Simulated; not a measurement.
# CoPt2Cr, a composed functional: a self-consistent calculation at fixed positions

Program: an electronic-structure code (development build), plane waves with its own PAW datasets. The cell is a known structure type with other elements put in, then strained and with its atoms displaced. It was generated, and needn't be a real material.

## Input

Lengths are in Å, energies in eV and positions fractional. Keys for the starting density, mixing and convergence are left out.

```yaml
crystal:
  lattice:
    - [3.905951, -0.000969, 0.003728]
    - [-0.000969, 3.904837, -0.00096]
    - [0.003657, -0.000942, 3.83294]
  atoms:
    - { symbol: Co, position: [0.517035, 0.474558, 0.012268] }
    - { symbol: Pt, position: [0.034688, 0.520262, 0.514266] }
    - { symbol: Pt, position: [0.471227, 0.96788, 0.498372] }
    - { symbol: Cr, position: [0.019204, 0.00442, 0.999924] }
kpoints:
  mp_grid: { grid: [5, 5, 5], shift: [0.0, 0.5, 0.0] }
magnetization:
  spin_polarized: false
scf:
  occupations: { method: fermi_dirac }
  lower_state_search: "off"
hamiltonian:
  pseudopotentials: { kind: paw }
  xc:
    exchange: { pbe: { weight: 1.0, kappa: 1.047, mu: 0.2654 } }
    correlation: pbe
basis:
  ecutwfc: 420
```

## Result

- Free energy: -33746.1271 eV per cell, -8436.5318 eV per atom (its zero depends on the PAW datasets)
- Energy extrapolated to zero smearing: -33745.9855 eV per cell
- Valence electrons: 67
- k-points at the start of the run: 63
- Spin: not polarised

Electrons near each atom are the smooth valence density's integral over a sphere (radii in Å: Co 1.39, Pt 1.40, Cr 1.40). The spheres may overlap, only waves up to 11 Å⁻¹ are summed, and the values aren't ionic charges.

| Atom | Electrons |
|---|---|
| Co 1 | 16.62 |
| Pt 2 | 17.12 |
| Pt 3 | 17.13 |
| Cr 4 | 13.32 |

Long-wave Fourier components of the smooth valence density, as its integral over the cell times exp(-iG·r), in electrons:

| h k l | d, Å | Re | Im |
|---|---|---|---|
| 1 0 0 | 3.906 | -3.36 | -5.03 |
| 0 1 0 | 3.905 | -3.25 | 1.77 |
| 0 0 1 | 3.833 | -1.33 | -0.04 |
| 1 -1 0 | 2.762 | 0.47 | -2.92 |
| 1 1 0 | 2.761 | 2.09 | -1.03 |
| 1 0 1 | 2.738 | -2.81 | 6.02 |
| 0 1 -1 | 2.736 | -2.72 | -5.33 |
| 0 1 1 | 2.735 | -3.20 | -5.45 |
| 1 0 -1 | 2.733 | -3.35 | 2.23 |
| 1 -1 1 | 2.243 | 32.3 | -5.66 |
| 1 1 1 | 2.241 | 31.7 | -1.63 |
| 1 1 -1 | 2.239 | 32.1 | 1.11 |
| 1 -1 -1 | 2.239 | 32.8 | -2.90 |
| 2 0 0 | 1.953 | 26.6 | -3.93 |

This state isn't known to be the ground state.
